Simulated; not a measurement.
# Tb4Si4Mn4, PBE: a self-consistent calculation at fixed positions

Program: an electronic-structure code (development build), plane waves with its own PAW datasets. The cell is a known structure type with other elements put in, at an estimated volume. It was generated, and needn't be a real material.

## Input

Lengths are in Å, energies in eV and positions fractional. Keys for the starting density, mixing and convergence are left out.

```yaml
crystal:
  lattice:
    - [6.993568, 0.0, 0.0]
    - [0.0, 4.062832, 0.0]
    - [0.0, 0.0, 8.038501]
  atoms:
    - { symbol: Tb, position: [0.02488, 0.25, 0.67835] }
    - { symbol: Tb, position: [0.47512, 0.75, 0.17835] }
    - { symbol: Tb, position: [0.52488, 0.25, 0.82165] }
    - { symbol: Tb, position: [0.97512, 0.75, 0.32165] }
    - { symbol: Si, position: [0.2742, 0.25, 0.3765] }
    - { symbol: Si, position: [0.2258, 0.75, 0.8765] }
    - { symbol: Si, position: [0.7742, 0.25, 0.1235] }
    - { symbol: Si, position: [0.7258, 0.75, 0.6235] }
    - { symbol: Mn, position: [0.1378, 0.25, 0.0572] }
    - { symbol: Mn, position: [0.3622, 0.75, 0.5572] }
    - { symbol: Mn, position: [0.6378, 0.25, 0.4428] }
    - { symbol: Mn, position: [0.8622, 0.75, 0.9428] }
kpoints:
  mp_grid: { grid: [3, 5, 3], shift: [0.5, 0.5, 0.0] }
magnetization:
  spin_polarized: false
scf:
  occupations: { method: fermi_dirac, width: 0.1139 }
  lower_state_search: "off"
hamiltonian:
  pseudopotentials: { kind: paw }
  xc: pbe
basis:
  ecutwfc: 420
```

## Result

- Free energy: -57896.7519 eV per cell, -4824.7293 eV per atom (its zero depends on the PAW datasets)
- Energy extrapolated to zero smearing: -57894.6685 eV per cell
- Valence electrons: 152
- k-points at the start of the run: 12
- Spin: not polarised

Electrons near each atom are the smooth valence density's integral over a sphere (radii in Å: Tb 1.40, Si 1.40, Mn 1.40). The spheres may overlap, only waves up to 11 Å⁻¹ are summed, and the values aren't ionic charges.

| Atom | Electrons |
|---|---|
| Tb 1 | 16.92 |
| Tb 2 | 16.92 |
| Tb 3 | 16.92 |
| Tb 4 | 16.92 |
| Si 5 | 3.41 |
| Si 6 | 3.41 |
| Si 7 | 3.41 |
| Si 8 | 3.41 |
| Mn 9 | 14.36 |
| Mn 10 | 14.36 |
| Mn 11 | 14.36 |
| Mn 12 | 14.36 |

Long-wave Fourier components of the smooth valence density, as its integral over the cell times exp(-iG·r), in electrons:

| h k l | d, Å | Re | Im |
|---|---|---|---|
| 1 0 1 | 5.276 | 6.04 | 0.00 |
| 1 0 -1 | 5.276 | 6.04 | 0.00 |
| 0 0 2 | 4.019 | 1.66 | 0.00 |
| 0 1 1 | 3.626 | 26.6 | 0.00 |
| 0 1 -1 | 3.626 | -26.6 | 0.00 |
| 2 0 0 | 3.497 | 35.9 | 0.00 |
| 1 0 2 | 3.485 | -22.7 | 0.00 |
| 1 0 -2 | 3.485 | 22.7 | 0.00 |
| 1 1 1 | 3.219 | -24.0 | 0.00 |
| 1 1 -1 | 3.219 | -24.0 | 0.00 |
| 1 -1 1 | 3.219 | 24.0 | 0.00 |
| 1 -1 -1 | 3.219 | 24.0 | 0.00 |
| 2 0 1 | 3.207 | -0.31 | 0.00 |
| 2 0 -1 | 3.207 | 0.31 | 0.00 |

This state isn't known to be the ground state.
